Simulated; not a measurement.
# PrCo2B2, LDA +U with spin-orbit coupling: a self-consistent calculation at fixed positions

Program: an electronic-structure code (development build), plane waves with its own PAW datasets. The cell matches entry 1511003 of the Crystallography Open Database, at 0.978 times its volume per atom.

## Input

Lengths are in Å, energies in eV and positions fractional. Keys for the starting density, mixing and convergence are left out.

```yaml
crystal:
  lattice:
    - [0.0, 3.572014, 0.0]
    - [3.572014, 0.0, 0.0]
    - [1.786007, 1.786007, -4.938879]
  atoms:
    - { symbol: Pr, position: [0.0, 0.0, 0.0], spin: 2, spin_axis: [-0.69933, -0.49677, -0.51396] }
    - { symbol: Co, position: [0.75, 0.25, 0.5], spin: 3, spin_axis: [-0.69933, -0.49677, -0.51396] }
    - { symbol: Co, position: [0.25, 0.75, 0.5], spin: 3, spin_axis: [-0.69933, -0.49677, -0.51396] }
    - { symbol: B, position: [0.375, 0.375, 0.25] }
    - { symbol: B, position: [0.625, 0.625, 0.75] }
kpoints:
  mp_grid: { grid: [5, 5, 4], shift: [0.0, 0.0, 0.5] }
magnetization:
  noncollinear: true
  spin_orbit: true
scf:
  occupations: { method: fermi_dirac }
hamiltonian:
  pseudopotentials: { kind: paw_fr }
  xc: lda
  hubbard:
    projectors: all-electron-ortho-atomic
    sites:
      - { species: Co, l: d, u_eff: 1.61 }
      - { species: Pr, l: f, u_eff: 3.61 }
basis:
  ecutwfc: 420
```

## Result

- Free energy: -17181.7208 eV per cell, -3436.3442 eV per atom (its zero depends on the PAW datasets)
- Energy extrapolated to zero smearing: -17181.6702 eV per cell
- Valence electrons: 53
- k-points at the start of the run: 50
- Spin: spinor wavefunctions
- Total spin moment of the cell: about (0.0, 0.0, 1.8) μB

Electrons near each atom are the smooth valence density's integral over a sphere (radii in Å: Pr 1.40, Co 1.39, B 1.15). The spheres may overlap, only waves up to 11 Å⁻¹ are summed, and the values aren't ionic charges. The spin moments are the program's own, under a smooth weight round each atom that overlaps its neighbours', so an atom can show some of a neighbour's spin and they needn't add up to the total.

| Atom | Electrons | Spin moment (x, y, z), μB |
|---|---|---|
| Pr 1 | 10.59 | -0.03, -0.03, 1.67 |
| Co 2 | 17.18 | 0.00, 0.00, -0.06 |
| Co 3 | 17.18 | 0.00, 0.00, -0.06 |
| B 4 | 2.74 | 0.00, 0.00, 0.01 |
| B 5 | 2.74 | 0.00, 0.00, 0.01 |

Eigenvalues of the Hubbard occupation matrices (spin and orbital together):

- Pr 1 4f: 0.01 0.01 0.01 0.02 0.02 0.02 0.02 0.02 0.02 0.02 0.03 0.03 0.98 0.98
- Co 2 3d: 0.71 0.72 0.77 0.78 0.78 0.78 0.81 0.82 0.83 0.85
- Co 3 3d: 0.71 0.72 0.77 0.78 0.78 0.78 0.81 0.82 0.83 0.85

Long-wave Fourier components of the smooth valence density, as its integral over the cell times exp(-iG·r), in electrons:

| h k l | d, Å | Re | Im |
|---|---|---|---|
| 0 0 1 | 4.939 | -21.0 | 0.00 |
| 0 1 0 | 3.359 | 4.25 | 0.00 |
| 0 1 1 | 3.359 | 4.25 | 0.00 |
| 1 0 0 | 3.359 | 4.25 | 0.00 |
| 1 0 1 | 3.359 | 4.25 | 0.00 |
| 1 1 1 | 2.526 | -16.7 | 0.00 |
| 1 -1 0 | 2.526 | -16.7 | 0.00 |
| 0 0 2 | 2.469 | 24.6 | 0.00 |
| 0 1 2 | 2.421 | 5.10 | 0.00 |
| 0 1 -1 | 2.421 | 5.10 | 0.00 |
| 1 0 2 | 2.421 | 5.10 | 0.00 |
| 1 0 -1 | 2.421 | 5.10 | 0.00 |
| 1 1 0 | 2.249 | 24.3 | 0.00 |
| 1 1 2 | 2.249 | 24.3 | 0.00 |

This state isn't known to be the ground state. An open f shell has many self-consistent states, and a run often ends in a higher one.
